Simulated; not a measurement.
# Ba2Zn2S2F2, r2SCAN: a self-consistent calculation at fixed positions

Program: an electronic-structure code (development build), plane waves with its own PAW datasets. The cell is a known structure type with other elements put in, at an estimated volume. It was generated, and needn't be a real material.

## Input

Lengths are in Å, energies in eV and positions fractional. Keys for the starting density, mixing and convergence are left out.

```yaml
crystal:
  lattice:
    - [4.072427, 0.0, 0.0]
    - [2.036213, -6.606348, 0.0]
    - [0.0, 0.0, -6.288163]
  atoms:
    - { symbol: Ba, position: [0.39205, 0.2159, 0.75] }
    - { symbol: Ba, position: [0.60795, 0.7841, 0.25] }
    - { symbol: Zn, position: [0.09778, 0.80444, 0.75] }
    - { symbol: Zn, position: [0.90222, 0.19556, 0.25] }
    - { symbol: S, position: [0.69394, 0.61212, 0.75] }
    - { symbol: S, position: [0.30606, 0.38788, 0.25] }
    - { symbol: F, position: [0.0, 0.0, 0.0] }
    - { symbol: F, position: [0.0, 0.0, 0.5] }
kpoints:
  mp_grid: { grid: [5, 3, 3], shift: [0.0, 0.0, 0.0] }
magnetization:
  spin_polarized: false
scf:
  occupations: { method: gaussian, width: 0.2733 }
  lower_state_search: "off"
hamiltonian:
  pseudopotentials: { kind: paw }
  xc: r2scan
basis:
  ecutwfc: 500
```

## Result

- Free energy: -22019.6820 eV per cell, -2752.4603 eV per atom (its zero depends on the PAW datasets)
- Energy extrapolated to zero smearing: -22019.6171 eV per cell
- Valence electrons: 70
- k-points at the start of the run: 16
- Spin: not polarised

Electrons near each atom are the smooth valence density's integral over a sphere (radii in Å: Ba 1.40, Zn 1.40, S 1.32, F 0.96). The spheres may overlap, only waves up to 11 Å⁻¹ are summed, and the values aren't ionic charges.

| Atom | Electrons |
|---|---|
| Ba 1 | 7.34 |
| Ba 2 | 7.34 |
| Zn 3 | 11.45 |
| Zn 4 | 11.45 |
| S 5 | 5.35 |
| S 6 | 5.35 |
| F 7 | 6.75 |
| F 8 | 6.75 |

Long-wave Fourier components of the smooth valence density, as its integral over the cell times exp(-iG·r), in electrons:

| h k l | d, Å | Re | Im |
|---|---|---|---|
| 0 1 0 | 6.606 | 15.9 | 0.00 |
| 0 1 1 | 4.555 | -13.0 | 0.00 |
| 0 1 -1 | 4.555 | 13.0 | 0.00 |
| 1 0 0 | 3.892 | 17.2 | 0.00 |
| 1 1 0 | 3.892 | 17.2 | 0.00 |
| 1 0 1 | 3.309 | 9.36 | 0.00 |
| 1 0 -1 | 3.309 | -9.36 | 0.00 |
| 1 1 1 | 3.309 | -9.36 | 0.00 |
| 1 1 -1 | 3.309 | 9.36 | 0.00 |
| 0 2 0 | 3.303 | -8.54 | 0.00 |
| 0 0 2 | 3.144 | -19.3 | 0.00 |
| 1 -1 0 | 2.990 | 14.1 | 0.00 |
| 1 2 0 | 2.990 | 14.1 | 0.00 |
| 0 2 1 | 2.924 | -2.81 | 0.00 |

This state isn't known to be the ground state.
